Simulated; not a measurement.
# Se, a composed functional: a self-consistent calculation at fixed positions

Program: an electronic-structure code (development build), plane waves with its own PAW datasets. The system is an isolated atom, molecule or cluster in a periodic box.

## Input

Lengths are in Å, energies in eV and positions fractional. Keys for the starting density, mixing and convergence are left out.

```yaml
crystal:
  lattice:
    - [11.116365, 0.0, 0.0]
    - [0.0, 8.332254, 0.0]
    - [0.0, 0.0, 8.521809]
  atoms:
    - { symbol: Se, position: [0.736121, 0.374033, 0.676633] }
kpoints:
  mp_grid: { grid: [1, 1, 1], shift: [0.0, 0.0, 0.0] }
magnetization:
  spin_polarized: false
scf:
  occupations: { method: fermi_dirac }
  lower_state_search: "off"
hamiltonian:
  pseudopotentials: { kind: paw }
  xc: { exchange: { rpbe: 0.36, rpw86: 0.64 }, correlation: pbe }
basis:
  ecutwfc: 420
```

## Result

- Free energy: -5489.8575 eV per cell, -5489.8575 eV per atom (its zero depends on the PAW datasets)
- Energy extrapolated to zero smearing: -5489.6666 eV per cell
- Valence electrons: 16
- k-points at the start of the run: 1
- Spin: not polarised

Electrons near each atom are the smooth valence density's integral over a sphere (radii in Å: Se 1.40). The spheres may overlap, only waves up to 11 Å⁻¹ are summed, and the values aren't ionic charges.

| Atom | Electrons |
|---|---|
| Se 1 | 14.45 |

Long-wave Fourier components of the smooth valence density, as its integral over the cell times exp(-iG·r), in electrons:

| h k l | d, Å | Re | Im |
|---|---|---|---|
| 1 0 0 | 11.116 | -1.34 | 15.4 |
| 0 0 1 | 8.522 | -6.70 | 13.5 |
| 0 1 0 | 8.332 | -10.6 | -10.7 |
| 1 0 1 | 6.763 | -12.4 | -7.59 |
| 1 0 -1 | 6.763 | 13.6 | -5.32 |
| 1 1 0 | 6.667 | 11.2 | -9.27 |
| 1 -1 0 | 6.667 | -9.41 | -11.1 |
| 0 1 1 | 5.958 | 13.5 | -4.45 |
| 0 1 -1 | 5.958 | -4.61 | 13.4 |
| 2 0 0 | 5.558 | -13.8 | -2.42 |
| 1 1 1 | 5.251 | 3.15 | 13.4 |
| 1 1 -1 | 5.251 | -12.6 | -5.58 |
| 1 -1 1 | 5.251 | 13.4 | -3.32 |
| 1 -1 -1 | 5.251 | -5.43 | 12.6 |

This state isn't known to be the ground state.
